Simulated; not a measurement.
# Se2O8Sr4, r2SCAN: a self-consistent calculation at fixed positions

Program: an electronic-structure code (development build), plane waves with its own PAW datasets. The cell is a known structure type with other elements put in, then strained and with its atoms displaced. It was generated, and needn't be a real material.

## Input

Lengths are in Å, energies in eV and positions fractional. Keys for the starting density, mixing and convergence are left out.

```yaml
crystal:
  lattice:
    - [-3.032613, -0.371707, 5.465248]
    - [3.296942, -0.257355, 5.623877]
    - [3.282805, 6.939763, -0.310329]
  atoms:
    - { symbol: Se, position: [0.116409, 0.114588, 0.253369] }
    - { symbol: Se, position: [0.892278, 0.863205, 0.770441] }
    - { symbol: O, position: [0.287288, 0.125181, 0.092405] }
    - { symbol: O, position: [0.142197, 0.291081, 0.384061] }
    - { symbol: O, position: [0.264974, 0.796224, 0.405639] }
    - { symbol: O, position: [0.798582, 0.254569, 0.101673] }
    - { symbol: O, position: [0.693715, 0.866575, 0.887753] }
    - { symbol: O, position: [0.841036, 0.697044, 0.618813] }
    - { symbol: O, position: [0.753336, 0.190257, 0.597137] }
    - { symbol: O, position: [0.191476, 0.753798, 0.894586] }
    - { symbol: Sr, position: [0.427867, 0.459614, 0.264753] }
    - { symbol: Sr, position: [0.779994, 0.807269, 0.221676] }
    - { symbol: Sr, position: [0.55812, 0.556779, 0.734705] }
    - { symbol: Sr, position: [0.18282, 0.180553, 0.754732] }
kpoints:
  mp_grid: { grid: [4, 4, 3], shift: [0.5, 0.5, 0.5] }
magnetization:
  spin_polarized: false
scf:
  occupations: { method: fermi_dirac }
  lower_state_search: "off"
hamiltonian:
  pseudopotentials: { kind: paw }
  xc: r2scan
basis:
  ecutwfc: 500
```

## Result

- Free energy: -29726.0881 eV per cell, -2123.2920 eV per atom (its zero depends on the PAW datasets)
- Energy extrapolated to zero smearing: -29726.0792 eV per cell
- Valence electrons: 120
- k-points at the start of the run: 24
- Spin: not polarised

Electrons near each atom are the smooth valence density's integral over a sphere (radii in Å: Se 1.40, O 0.95, Sr 1.40). The spheres may overlap, only waves up to 11 Å⁻¹ are summed, and the values aren't ionic charges.

| Atom | Electrons |
|---|---|
| Se 1 | 17.43 |
| Se 2 | 17.69 |
| O 3 | 5.72 |
| O 4 | 5.82 |
| O 5 | 5.78 |
| O 6 | 5.88 |
| O 7 | 5.82 |
| O 8 | 5.72 |
| O 9 | 5.70 |
| O 10 | 6.04 |
| Sr 11 | 8.06 |
| Sr 12 | 8.06 |
| Sr 13 | 8.08 |
| Sr 14 | 8.07 |

Long-wave Fourier components of the smooth valence density, as its integral over the cell times exp(-iG·r), in electrons:

| h k l | d, Å | Re | Im |
|---|---|---|---|
| 0 0 1 | 6.846 | 1.88 | 0.89 |
| 1 1 0 | 5.512 | 2.54 | -3.75 |
| 0 1 0 | 5.234 | 18.9 | 2.37 |
| 1 0 -1 | 5.153 | 20.6 | 0.17 |
| 0 1 1 | 5.150 | -14.5 | 1.90 |
| 1 0 0 | 4.850 | 17.9 | -0.28 |
| 1 1 -1 | 4.555 | 15.4 | 3.10 |
| 1 1 1 | 4.072 | -20.3 | 1.51 |
| 1 0 -2 | 3.640 | -29.5 | -2.16 |
| 0 1 -1 | 3.581 | 28.4 | 1.99 |
| 0 1 2 | 3.501 | -22.2 | -0.25 |
| 0 0 2 | 3.423 | -33.1 | 2.06 |
| 1 0 1 | 3.333 | -21.6 | 2.47 |
| 1 2 0 | 3.222 | -34.8 | -3.83 |

This state isn't known to be the ground state.
